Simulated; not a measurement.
# Co2C2O6, a composed functional: a self-consistent calculation at fixed positions

Program: an electronic-structure code (development build), plane waves with its own PAW datasets. The cell is strained, with displaced atoms. It was generated, and needn't be a real material.

## Input

Lengths are in Å, energies in eV and positions fractional. Keys for the starting density, mixing and convergence are left out.

```yaml
crystal:
  lattice:
    - [4.716595, 0.093189, -0.003886]
    - [-2.277593, 4.081161, -0.157236]
    - [-0.057961, -2.948486, 5.195614]
  atoms:
    - { symbol: Co, position: [0.990849, 0.024828, 0.030578] }
    - { symbol: Co, position: [0.488351, 0.98235, 0.503716] }
    - { symbol: C, position: [0.230928, 0.474489, 0.730277] }
    - { symbol: C, position: [0.732166, 0.509884, 0.269132] }
    - { symbol: O, position: [0.966107, 0.226629, 0.754511] }
    - { symbol: O, position: [0.528484, 0.525252, 0.764283] }
    - { symbol: O, position: [0.226986, 0.782994, 0.758806] }
    - { symbol: O, position: [0.019401, 0.780592, 0.251931] }
    - { symbol: O, position: [0.453414, 0.473644, 0.234095] }
    - { symbol: O, position: [0.744756, 0.253785, 0.263332] }
kpoints:
  mp_grid: { grid: [5, 5, 4], shift: [0.5, 0.0, 0.0] }
magnetization:
  spin_polarized: false
scf:
  occupations: { method: fermi_dirac }
  lower_state_search: "off"
hamiltonian:
  pseudopotentials: { kind: paw }
  xc:
    exchange: { pbe: { weight: 1.0, kappa: 1.028, mu: 0.262 } }
    correlation: pbe
basis:
  ecutwfc: 420
```

## Result

- Free energy: -14219.7082 eV per cell, -1421.9708 eV per atom (its zero depends on the PAW datasets)
- Energy extrapolated to zero smearing: -14219.5649 eV per cell
- Valence electrons: 78
- k-points at the start of the run: 51
- Spin: not polarised

Electrons near each atom are the smooth valence density's integral over a sphere (radii in Å: Co 1.39, C 1.06, O 0.95). The spheres may overlap, only waves up to 11 Å⁻¹ are summed, and the values aren't ionic charges.

| Atom | Electrons |
|---|---|
| Co 1 | 16.45 |
| Co 2 | 16.24 |
| C 3 | 5.45 |
| C 4 | 6.08 |
| O 5 | 5.89 |
| O 6 | 5.91 |
| O 7 | 5.79 |
| O 8 | 5.79 |
| O 9 | 6.04 |
| O 10 | 6.06 |

Long-wave Fourier components of the smooth valence density, as the integral over the cell of the density times exp(-iG·r), in electrons:

| h k l | d, Å | Re | Im |
|---|---|---|---|
| 0 0 1 | 5.078 | -0.05 | -2.47 |
| 0 1 -1 | 4.053 | 0.94 | -1.82 |
| 1 0 0 | 3.976 | 0.78 | -0.29 |
| 1 -1 0 | 3.854 | 0.46 | 1.97 |
| 1 0 -1 | 3.713 | 15.3 | 2.78 |
| 1 -1 1 | 3.615 | 15.7 | -1.03 |
| 0 1 0 | 3.510 | 14.9 | -0.97 |
| 0 1 -2 | 2.909 | 33.9 | 4.81 |
| 1 0 1 | 2.757 | 31.7 | -0.63 |
| 1 -1 -1 | 2.715 | 33.5 | 5.17 |
| 0 0 2 | 2.539 | -4.50 | -3.54 |
| 1 0 -2 | 2.505 | -0.31 | 3.20 |
| 1 -1 2 | 2.475 | 0.28 | -0.93 |
| 1 1 -1 | 2.413 | 15.1 | 3.44 |

This state isn't known to be the ground state. Spin polarisation was switched off, and a magnetic state may lie much lower.
